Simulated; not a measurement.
# Th3N4, a composed functional: a self-consistent calculation at fixed positions

Program: an electronic-structure code (development build), plane waves with its own PAW datasets. The cell is a known structure type with other elements put in, at an estimated volume, with no exact symmetry. It was generated, and needn't be a real material.

## Input

Lengths are in Å, energies in eV and positions fractional. Keys for the starting density, mixing and convergence are left out.

```yaml
crystal:
  lattice:
    - [0.82922993, -1.76208488, -3.3197883]
    - [0.03242293, 2.00393107, -3.35464199]
    - [8.92360704, 1.83948272, 3.27425871]
  atoms:
    - { symbol: Th, position: [0.23962, 0.201884, 0.667588] }
    - { symbol: Th, position: [0.782577, 0.806717, 0.333496] }
    - { symbol: "N", position: [0.127933, 0.159284, 0.412598] }
    - { symbol: "N", position: [0.86084, 0.866441, 0.589354] }
    - { symbol: Th, position: [0.008113, 0.982209, 0.997495] }
    - { symbol: "N", position: [0.389929, 0.393359, 0.171775] }
    - { symbol: "N", position: [0.601589, 0.63143, 0.827653] }
kpoints:
  mp_grid: { grid: [6, 5, 2], shift: [0.5, 0.5, 0.5] }
magnetization:
  spin_polarized: false
scf:
  occupations: { method: fermi_dirac }
  lower_state_search: "off"
hamiltonian:
  pseudopotentials: { kind: paw }
  xc:
    exchange: { pbe: { weight: 1.0, kappa: 0.957, mu: 0.108 } }
    correlation: { pbe: { weight: 1.0, beta: 0.0557 } }
basis:
  ecutwfc: 420
```

## Result

- Free energy: -40565.4096 eV per cell, -5795.0585 eV per atom (its zero depends on the PAW datasets)
- Energy extrapolated to zero smearing: -40565.3658 eV per cell
- Valence electrons: 56
- k-points at the start of the run: 30
- Spin: not polarised

Electrons near each atom are the smooth valence density's integral over a sphere (radii in Å: Th 1.40, N 1.02). The spheres may overlap, only waves up to 11 Å⁻¹ are summed, and the values aren't ionic charges.

| Atom | Electrons |
|---|---|
| Th 1 | 8.74 |
| Th 2 | 8.72 |
| N 3 | 4.90 |
| N 4 | 4.91 |
| Th 5 | 8.43 |
| N 6 | 4.63 |
| N 7 | 4.65 |

Long-wave Fourier components of the smooth valence density, as its integral over the cell times exp(-iG·r), in electrons:

| h k l | d, Å | Re | Im |
|---|---|---|---|
| 0 0 1 | 9.465 | -3.78 | 0.26 |
| 0 0 2 | 4.732 | -1.13 | 0.21 |
| 0 1 0 | 3.346 | 6.85 | 0.50 |
| 1 1 -1 | 3.334 | 4.34 | 0.28 |
| 1 0 0 | 3.299 | 4.98 | -0.30 |
| 1 1 0 | 3.291 | -3.99 | 1.08 |
| 0 1 -1 | 3.271 | -3.39 | 0.55 |
| 1 0 -1 | 3.219 | -3.94 | 0.24 |
| 0 0 3 | 3.155 | 6.39 | 0.06 |
| 0 1 1 | 3.051 | -4.10 | 1.45 |
| 1 0 1 | 3.021 | -3.08 | -0.99 |
| 1 1 -2 | 3.016 | -2.72 | 0.10 |
| 1 1 1 | 2.924 | 13.6 | -0.54 |
| 0 1 -2 | 2.887 | 11.7 | -0.14 |

This state isn't known to be the ground state.
